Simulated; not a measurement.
# Sn2Zr6, a composed functional: a self-consistent calculation at fixed positions

Program: an electronic-structure code (development build), plane waves with its own PAW datasets. The cell matches entry 1528001 of the Crystallography Open Database, at 1.040 times its volume per atom.

## Input

Lengths are in Å, energies in eV and positions fractional. Keys for the starting density, mixing and convergence are left out.

```yaml
crystal:
  lattice:
    - [5.704248, 0.0, 0.0]
    - [0.0, 5.704248, 0.0]
    - [0.0, 0.0, 5.704248]
  atoms:
    - { symbol: Sn, position: [0.0, 0.0, 0.0] }
    - { symbol: Sn, position: [0.5, 0.5, 0.5] }
    - { symbol: Zr, position: [0.25, 0.0, 0.5] }
    - { symbol: Zr, position: [0.5, 0.75, 0.0] }
    - { symbol: Zr, position: [0.75, 0.0, 0.5] }
    - { symbol: Zr, position: [0.5, 0.25, 0.0] }
    - { symbol: Zr, position: [0.0, 0.5, 0.75] }
    - { symbol: Zr, position: [0.0, 0.5, 0.25] }
kpoints:
  mp_grid: { grid: [3, 3, 3], shift: [0.5, 0.5, 0.5] }
magnetization:
  spin_polarized: false
scf:
  occupations: { method: methfessel_paxton, width: 0.0309 }
  lower_state_search: "off"
hamiltonian:
  pseudopotentials: { kind: paw }
  xc: { exchange: { slater: 0.53, rpbe: 0.47 }, correlation: lyp }
basis:
  ecutwfc: 420
```

## Result

- Free energy: -36470.5288 eV per cell, -4558.8161 eV per atom (its zero depends on the PAW datasets)
- Energy extrapolated to zero smearing: -36470.5277 eV per cell
- Valence electrons: 100
- k-points at the start of the run: 4
- Spin: not polarised

Electrons near each atom are the smooth valence density's integral over a sphere (radii in Å: Sn 1.40, Zr 1.40). The spheres may overlap, only waves up to 11 Å⁻¹ are summed, and the values aren't ionic charges.

| Atom | Electrons |
|---|---|
| Sn 1 | 12.41 |
| Sn 2 | 12.41 |
| Zr 3 | 10.07 |
| Zr 4 | 10.07 |
| Zr 5 | 10.07 |
| Zr 6 | 10.07 |
| Zr 7 | 10.07 |
| Zr 8 | 10.07 |

Long-wave Fourier components of the smooth valence density, as its integral over the cell times exp(-iG·r), in electrons:

| h k l | d, Å | Re | Im |
|---|---|---|---|
| 0 1 1 | 4.034 | 4.46 | 0.00 |
| 0 1 -1 | 4.034 | 4.46 | 0.00 |
| 1 0 1 | 4.034 | 4.46 | 0.00 |
| 1 0 -1 | 4.034 | 4.46 | 0.00 |
| 1 1 0 | 4.034 | 4.46 | 0.00 |
| 1 -1 0 | 4.034 | 4.46 | 0.00 |
| 0 0 2 | 2.852 | 26.9 | 0.00 |
| 0 2 0 | 2.852 | 26.9 | 0.00 |
| 2 0 0 | 2.852 | 26.9 | 0.00 |
| 0 1 2 | 2.551 | 19.0 | 0.00 |
| 0 1 -2 | 2.551 | 19.0 | 0.00 |
| 0 2 1 | 2.551 | -19.0 | 0.00 |
| 0 2 -1 | 2.551 | -19.0 | 0.00 |
| 1 0 2 | 2.551 | -19.0 | 0.00 |

This state isn't known to be the ground state.
